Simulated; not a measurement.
# Ru2Hg4, r2SCAN with spin-orbit coupling: a self-consistent calculation at fixed positions

Program: an electronic-structure code (development build), plane waves with its own PAW datasets. The cell is a known structure type with other elements put in, at an estimated volume. It was generated, and needn't be a real material.

## Input

Lengths are in Å, energies in eV and positions fractional. Keys for the starting density, mixing and convergence are left out.

```yaml
crystal:
  lattice:
    - [5.002699, 0.0, 0.0]
    - [0.0, 6.054764, 0.0]
    - [0.0, 0.0, 3.792842]
  atoms:
    - { symbol: Ru, position: [0.0, 0.0, 0.0] }
    - { symbol: Ru, position: [0.5, 0.5, 0.5] }
    - { symbol: Hg, position: [0.2181, 0.3676, 0.0] }
    - { symbol: Hg, position: [0.7819, 0.6324, 0.0] }
    - { symbol: Hg, position: [0.7181, 0.1324, 0.5] }
    - { symbol: Hg, position: [0.2819, 0.8676, 0.5] }
kpoints:
  mp_grid: { grid: [4, 3, 5], shift: [0.5, 0.0, 0.5] }
magnetization:
  noncollinear: true
  spin_orbit: true
scf:
  occupations: { method: fermi_dirac, width: 0.0349 }
hamiltonian:
  pseudopotentials: { kind: paw_fr }
  xc: r2scan
basis:
  ecutwfc: 500
```

## Result

- Free energy: -66973.1676 eV per cell, -11162.1946 eV per atom (its zero depends on the PAW datasets)
- Energy extrapolated to zero smearing: -66973.1574 eV per cell
- Valence electrons: 112
- k-points at the start of the run: 12
- Spin: spinor wavefunctions, with every site's spin moment under 0.01 μB

Electrons near each atom are the smooth valence density's integral over a sphere (radii in Å: Ru 1.40, Hg 1.40). The spheres may overlap, only waves up to 11 Å⁻¹ are summed, and the values aren't ionic charges.

| Atom | Electrons |
|---|---|
| Ru 1 | 15.60 |
| Ru 2 | 15.60 |
| Hg 3 | 18.93 |
| Hg 4 | 18.93 |
| Hg 5 | 18.93 |
| Hg 6 | 18.93 |

Long-wave Fourier components of the smooth valence density, as its integral over the cell times exp(-iG·r), in electrons:

| h k l | d, Å | Re | Im |
|---|---|---|---|
| 1 1 0 | 3.857 | 15.5 | 0.00 |
| 1 -1 0 | 3.857 | 15.5 | 0.00 |
| 0 1 1 | 3.214 | -14.8 | 0.00 |
| 0 1 -1 | 3.214 | -14.8 | 0.00 |
| 0 2 0 | 3.027 | 14.9 | 0.00 |
| 1 0 1 | 3.022 | 29.5 | 0.00 |
| 1 0 -1 | 3.022 | 29.5 | 0.00 |
| 1 1 1 | 2.704 | -32.9 | 0.00 |
| 1 1 -1 | 2.704 | -32.9 | 0.00 |
| 1 -1 1 | 2.704 | 32.9 | 0.00 |
| 1 -1 -1 | 2.704 | 32.9 | 0.00 |
| 1 2 0 | 2.590 | 42.3 | 0.00 |
| 1 -2 0 | 2.590 | -42.3 | 0.00 |
| 2 0 0 | 2.501 | -22.5 | 0.00 |

A later search on this cell and these settings reached a state 1.3 meV per atom lower, so the state above isn't the ground state.
